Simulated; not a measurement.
# Pb3CuSc2, r2SCAN: a self-consistent calculation at fixed positions

Program: an electronic-structure code (development build), plane waves with its own PAW datasets. The cell is a known structure type with other elements put in, then strained and with its atoms displaced. It was generated, and needn't be a real material.

## Input

Lengths are in Å, energies in eV and positions fractional. Keys for the starting density, mixing and convergence are left out.

```yaml
crystal:
  lattice:
    - [4.021973, -0.013248, -0.049976]
    - [-0.013248, 3.857201, 0.026036]
    - [-0.10953, 0.057061, 8.737308]
  atoms:
    - { symbol: Pb, position: [0.504372, 0.435646, 0.005998] }
    - { symbol: Cu, position: [0.941493, 0.930126, 0.955695] }
    - { symbol: Sc, position: [0.98899, 0.476514, 0.727161] }
    - { symbol: Sc, position: [0.530903, 0.002417, 0.28324] }
    - { symbol: Pb, position: [0.038812, 0.482076, 0.366488] }
    - { symbol: Pb, position: [0.413523, 0.954655, 0.57953] }
kpoints:
  mp_grid: { grid: [5, 5, 2], shift: [0.0, 0.0, 0.0] }
magnetization:
  spin_polarized: false
scf:
  occupations: { method: fermi_dirac, width: 0.022 }
  lower_state_search: "off"
hamiltonian:
  pseudopotentials: { kind: paw }
  xc: r2scan
basis:
  ecutwfc: 500
```

## Result

- Free energy: -46674.2293 eV per cell, -7779.0382 eV per atom (its zero depends on the PAW datasets)
- Energy extrapolated to zero smearing: -46674.2257 eV per cell
- Valence electrons: 83
- k-points at the start of the run: 26
- Spin: not polarised

Electrons near each atom are the smooth valence density's integral over a sphere (radii in Å: Pb 1.40, Cu 1.40, Sc 1.40). The spheres may overlap, only waves up to 11 Å⁻¹ are summed, and the values aren't ionic charges.

| Atom | Electrons |
|---|---|
| Pb 1 | 12.18 |
| Cu 2 | 18.47 |
| Sc 3 | 9.47 |
| Sc 4 | 9.69 |
| Pb 5 | 12.33 |
| Pb 6 | 12.30 |

Long-wave Fourier components of the smooth valence density, as its integral over the cell times exp(-iG·r), in electrons:

| h k l | d, Å | Re | Im |
|---|---|---|---|
| 0 0 1 | 8.735 | 7.05 | 1.26 |
| 0 0 2 | 4.367 | 13.4 | 10.7 |
| 1 0 0 | 4.021 | 6.69 | 0.77 |
| 0 1 0 | 3.857 | 5.71 | 3.49 |
| 1 0 -1 | 3.688 | 6.55 | 2.45 |
| 1 0 1 | 3.619 | 6.60 | 19.2 |
| 0 1 1 | 3.546 | 0.38 | 2.41 |
| 0 1 -1 | 3.511 | 6.45 | 0.77 |
| 1 0 -2 | 2.995 | 4.10 | -14.7 |
| 1 0 2 | 2.922 | -4.89 | 17.1 |
| 0 0 3 | 2.912 | 28.4 | 12.2 |
| 0 1 2 | 2.910 | 7.96 | 3.05 |
| 0 1 -2 | 2.872 | 10.3 | 5.78 |
| 1 -1 0 | 2.792 | -4.54 | -1.77 |

This state isn't known to be the ground state.
